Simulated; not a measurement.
# Tm2, r2SCAN: a self-consistent calculation at fixed positions

Program: an electronic-structure code (development build), plane waves with its own PAW datasets. The cell is a known structure type with other elements put in, then strained and with its atoms displaced. It was generated, and needn't be a real material.

## Input

Lengths are in Å, energies in eV and positions fractional. Keys for the starting density, mixing and convergence are left out.

```yaml
crystal:
  lattice:
    - [1.697488, 3.01542, -0.0245]
    - [-1.713327, 3.024565, -0.024057]
    - [-0.000715, -0.045245, 5.517755]
  atoms:
    - { symbol: Tm, position: [0.242178, 0.442418, 0.262973] }
    - { symbol: Tm, position: [0.67505, 0.72027, 0.783034] }
kpoints:
  mp_grid: { grid: [6, 6, 3], shift: [0.5, 0.0, 0.5] }
magnetization:
  spin_polarized: false
scf:
  occupations: { method: fermi_dirac }
  lower_state_search: standard
hamiltonian:
  pseudopotentials: { kind: paw }
  xc: r2scan
basis:
  ecutwfc: 500
```

## Result

- Free energy: -25843.7164 eV per cell, -12921.8582 eV per atom (its zero depends on the PAW datasets)
- Energy extrapolated to zero smearing: -25843.4316 eV per cell
- Valence electrons: 46
- k-points at the start of the run: 54
- Spin: not polarised

Electrons near each atom are the smooth valence density's integral over a sphere (radii in Å: Tm 1.40). The spheres may overlap, only waves up to 11 Å⁻¹ are summed, and the values aren't ionic charges.

| Atom | Electrons |
|---|---|
| Tm 1 | 20.92 |
| Tm 2 | 20.92 |

Long-wave Fourier components of the smooth valence density, as its integral over the cell times exp(-iG·r), in electrons:

| h k l | d, Å | Re | Im |
|---|---|---|---|
| 0 0 1 | 5.517 | 2.52 | -0.37 |
| 1 1 0 | 3.020 | -18.7 | 4.81 |
| 0 1 0 | 2.977 | -17.5 | 9.82 |
| 1 0 0 | 2.963 | -6.28 | -1.67 |
| 0 0 2 | 2.759 | -28.4 | 8.45 |
| 1 1 -1 | 2.667 | -24.1 | 2.58 |
| 1 1 1 | 2.631 | 20.1 | -8.39 |
| 0 1 -1 | 2.628 | 19.7 | -7.55 |
| 1 0 -1 | 2.619 | 25.7 | 11.0 |
| 0 1 1 | 2.611 | -18.5 | 14.2 |
| 1 0 1 | 2.602 | -28.4 | -3.29 |
| 1 1 -2 | 2.053 | 12.3 | 0.47 |
| 0 1 -2 | 2.031 | 17.1 | -3.85 |
| 1 0 -2 | 2.027 | 6.69 | 4.09 |

This state isn't known to be the ground state.
